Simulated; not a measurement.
# KSr15S16, r2SCAN: a self-consistent calculation at fixed positions

Program: an electronic-structure code (development build), plane waves with its own PAW datasets. The cell is a crystal's, with a point defect. It was generated, and needn't be a real material.

## Input

Lengths are in Å, energies in eV and positions fractional. Keys for the starting density, mixing and convergence are left out.

```yaml
crystal:
  lattice:
    - [-6.03397092, 6.03397092, 6.03397092]
    - [6.03397092, -6.03397092, 6.03397092]
    - [6.03397092, 6.03397092, -6.03397092]
  atoms:
    - { symbol: K, position: [0.0, 0.0, 0.0] }
    - { symbol: Sr, position: [0.0, 0.25, 0.75] }
    - { symbol: Sr, position: [0.0, 0.5, 0.5] }
    - { symbol: Sr, position: [0.0, 0.75, 0.25] }
    - { symbol: Sr, position: [0.25, 0.0, 0.75] }
    - { symbol: Sr, position: [0.25, 0.25, 0.5] }
    - { symbol: Sr, position: [0.25, 0.5, 0.25] }
    - { symbol: Sr, position: [0.25, 0.75, 0.0] }
    - { symbol: Sr, position: [0.5, 0.0, 0.5] }
    - { symbol: Sr, position: [0.5, 0.25, 0.25] }
    - { symbol: Sr, position: [0.5, 0.5, 0.0] }
    - { symbol: Sr, position: [0.5, 0.75, 0.75] }
    - { symbol: Sr, position: [0.75, 0.0, 0.25] }
    - { symbol: Sr, position: [0.75, 0.25, 0.0] }
    - { symbol: Sr, position: [0.75, 0.5, 0.75] }
    - { symbol: Sr, position: [0.75, 0.75, 0.5] }
    - { symbol: S, position: [0.5, 0.5, 0.5] }
    - { symbol: S, position: [0.5, 0.75, 0.25] }
    - { symbol: S, position: [0.5, 0.0, 0.0] }
    - { symbol: S, position: [0.5, 0.25, 0.75] }
    - { symbol: S, position: [0.75, 0.5, 0.25] }
    - { symbol: S, position: [0.738695358, 0.738695358, 0.0], spin: 0.1667 }
    - { symbol: S, position: [0.738695358, 0.0, 0.738695358], spin: 0.1667 }
    - { symbol: S, position: [0.75, 0.25, 0.5] }
    - { symbol: S, position: [0.0, 0.5, 0.0] }
    - { symbol: S, position: [0.0, 0.738695358, 0.738695358], spin: 0.1667 }
    - { symbol: S, position: [0.0, 0.0, 0.5] }
    - { symbol: S, position: [0.0, 0.261304642, 0.261304642], spin: 0.1667 }
    - { symbol: S, position: [0.25, 0.5, 0.75] }
    - { symbol: S, position: [0.25, 0.75, 0.5] }
    - { symbol: S, position: [0.261304642, 0.0, 0.261304642], spin: 0.1667 }
    - { symbol: S, position: [0.261304642, 0.261304642, 0.0], spin: 0.1667 }
kpoints:
  mp_grid: { grid: [2, 2, 2], shift: [0.0, 0.0, 0.0] }
magnetization:
  spin_polarized: true
scf:
  occupations: { method: fermi_dirac }
hamiltonian:
  pseudopotentials: { kind: paw }
  xc: r2scan
basis:
  ecutwfc: 500
```

## Result

- Free energy: -69437.3605 eV per cell, -2169.9175 eV per atom (its zero depends on the PAW datasets)
- Energy extrapolated to zero smearing: -69437.2242 eV per cell
- Valence electrons: 255
- k-points at the start of the run: 3
- Spin: collinear, with every site's spin moment under 0.01 μB

Electrons near each atom are the smooth valence density's integral over a sphere (radii in Å: K 1.40, Sr 1.40, S 1.32). The spheres may overlap, only waves up to 11 Å⁻¹ are summed, and the values aren't ionic charges.

| Atom | Electrons |
|---|---|
| K 1 | 7.87 |
| Sr 2 | 8.02 |
| Sr 3 | 8.05 |
| Sr 4 | 8.02 |
| Sr 5 | 8.02 |
| Sr 6 | 8.02 |
| Sr 7 | 8.02 |
| Sr 8 | 8.02 |
| Sr 9 | 8.05 |
| Sr 10 | 8.02 |
| Sr 11 | 8.05 |
| Sr 12 | 8.02 |
| Sr 13 | 8.02 |
| Sr 14 | 8.02 |
| Sr 15 | 8.02 |
| Sr 16 | 8.02 |
| S 17 | 5.38 |
| S 18 | 5.38 |
| S 19 | 5.38 |
| S 20 | 5.38 |
| S 21 | 5.38 |
| S 22 | 5.37 |
| S 23 | 5.37 |
| S 24 | 5.38 |
| S 25 | 5.38 |
| S 26 | 5.37 |
| S 27 | 5.38 |
| S 28 | 5.37 |
| S 29 | 5.38 |
| S 30 | 5.38 |
| S 31 | 5.37 |
| S 32 | 5.37 |

Long-wave Fourier components of the smooth valence density, as its integral over the cell times exp(-iG·r), in electrons:

| h k l | d, Å | Re | Im |
|---|---|---|---|
| 0 0 1 | 8.533 | -2.18 | 0.00 |
| 0 1 0 | 8.533 | -2.18 | 0.00 |
| 0 1 -1 | 8.533 | -2.18 | 0.00 |
| 1 0 0 | 8.533 | -2.18 | 0.00 |
| 1 0 -1 | 8.533 | -2.18 | 0.00 |
| 1 -1 0 | 8.533 | -2.18 | 0.00 |
| 1 1 -1 | 6.034 | -0.08 | 0.00 |
| 1 -1 1 | 6.034 | -0.08 | 0.00 |
| 1 -1 -1 | 6.034 | -0.08 | 0.00 |
| 0 1 1 | 4.927 | -1.37 | 0.00 |
| 0 1 -2 | 4.927 | -1.37 | 0.00 |
| 0 2 -1 | 4.927 | -1.37 | 0.00 |
| 1 0 1 | 4.927 | -1.37 | 0.00 |
| 1 0 -2 | 4.927 | -1.37 | 0.00 |

This state isn't known to be the ground state.
